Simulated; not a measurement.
# Ta4Se7Bi, r2SCAN: a self-consistent calculation at fixed positions

Program: an electronic-structure code (development build), plane waves with its own PAW datasets. The cell is a crystal's, with a point defect. It was generated, and needn't be a real material.

## Input

Lengths are in Å, energies in eV and positions fractional. Keys for the starting density, mixing and convergence are left out.

```yaml
crystal:
  lattice:
    - [3.495465, -0.028189, -0.029018]
    - [-1.772145, 3.084555, 0.080953]
    - [-0.21118, 0.558344, 25.230909]
  atoms:
    - { symbol: Ta, position: [0.026553, 0.053917, 0.242998] }
    - { symbol: Ta, position: [0.043421, 0.066248, 0.752637] }
    - { symbol: Ta, position: [0.014573, 0.043779, 0.001971] }
    - { symbol: Ta, position: [0.97932, 0.088281, 0.496386] }
    - { symbol: Se, position: [0.700788, 0.284005, 0.181312] }
    - { symbol: Se, position: [0.296897, 0.626109, 0.688569] }
    - { symbol: Bi, position: [0.708268, 0.341378, 0.311793] }
    - { symbol: Se, position: [0.315589, 0.706731, 0.824178] }
    - { symbol: Se, position: [0.321932, 0.664883, 0.060783] }
    - { symbol: Se, position: [0.705631, 0.414212, 0.567605] }
    - { symbol: Se, position: [0.280726, 0.673139, 0.431173] }
    - { symbol: Se, position: [0.670481, 0.345926, 0.93434] }
kpoints:
  mp_grid: { grid: [6, 6, 1], shift: [0.0, 0.0, 0.5] }
magnetization:
  spin_polarized: false
scf:
  occupations: { method: methfessel_paxton, width: 0.1042 }
  lower_state_search: "off"
hamiltonian:
  pseudopotentials: { kind: paw }
  xc: r2scan
total_charge: 1
basis:
  ecutwfc: 500
```

## Result

- Free energy: -90552.4817 eV per cell, -7546.0401 eV per atom (its zero depends on the PAW datasets)
- Energy extrapolated to zero smearing: -90552.4824 eV per cell
- Valence electrons: 178
- k-points at the start of the run: 20
- Spin: not polarised

Electrons near each atom are the smooth valence density's integral over a sphere (radii in Å: Ta 1.40, Se 1.40, Bi 1.40). The spheres may overlap, only waves up to 11 Å⁻¹ are summed, and the values aren't ionic charges.

| Atom | Electrons |
|---|---|
| Ta 1 | 11.49 |
| Ta 2 | 11.07 |
| Ta 3 | 11.18 |
| Ta 4 | 11.02 |
| Se 5 | 15.29 |
| Se 6 | 15.21 |
| Bi 7 | 13.15 |
| Se 8 | 15.00 |
| Se 9 | 15.27 |
| Se 10 | 14.98 |
| Se 11 | 15.17 |
| Se 12 | 15.07 |

Long-wave Fourier components of the smooth valence density, as its integral over the cell times exp(-iG·r), in electrons:

| h k l | d, Å | Re | Im |
|---|---|---|---|
| 0 0 1 | 25.210 | 3.37 | 0.66 |
| 0 0 2 | 12.605 | 1.39 | 0.27 |
| 0 0 3 | 8.403 | -2.50 | 0.01 |
| 0 0 4 | 6.303 | 32.5 | 3.69 |
| 0 0 5 | 5.042 | 4.52 | -4.62 |
| 0 0 6 | 4.202 | -1.14 | -7.32 |
| 0 0 7 | 3.602 | 7.32 | -1.48 |
| 0 0 8 | 3.151 | -56.7 | 1.68 |
| 0 1 0 | 3.068 | -19.4 | -4.97 |
| 0 1 1 | 3.062 | -13.2 | -8.04 |
| 1 -1 0 | 3.057 | -26.4 | 8.42 |
| 1 -1 -1 | 3.048 | 8.96 | -4.11 |
| 0 1 -1 | 3.030 | 24.5 | 4.45 |
| 1 -1 1 | 3.022 | -12.5 | 3.09 |

This state isn't known to be the ground state.
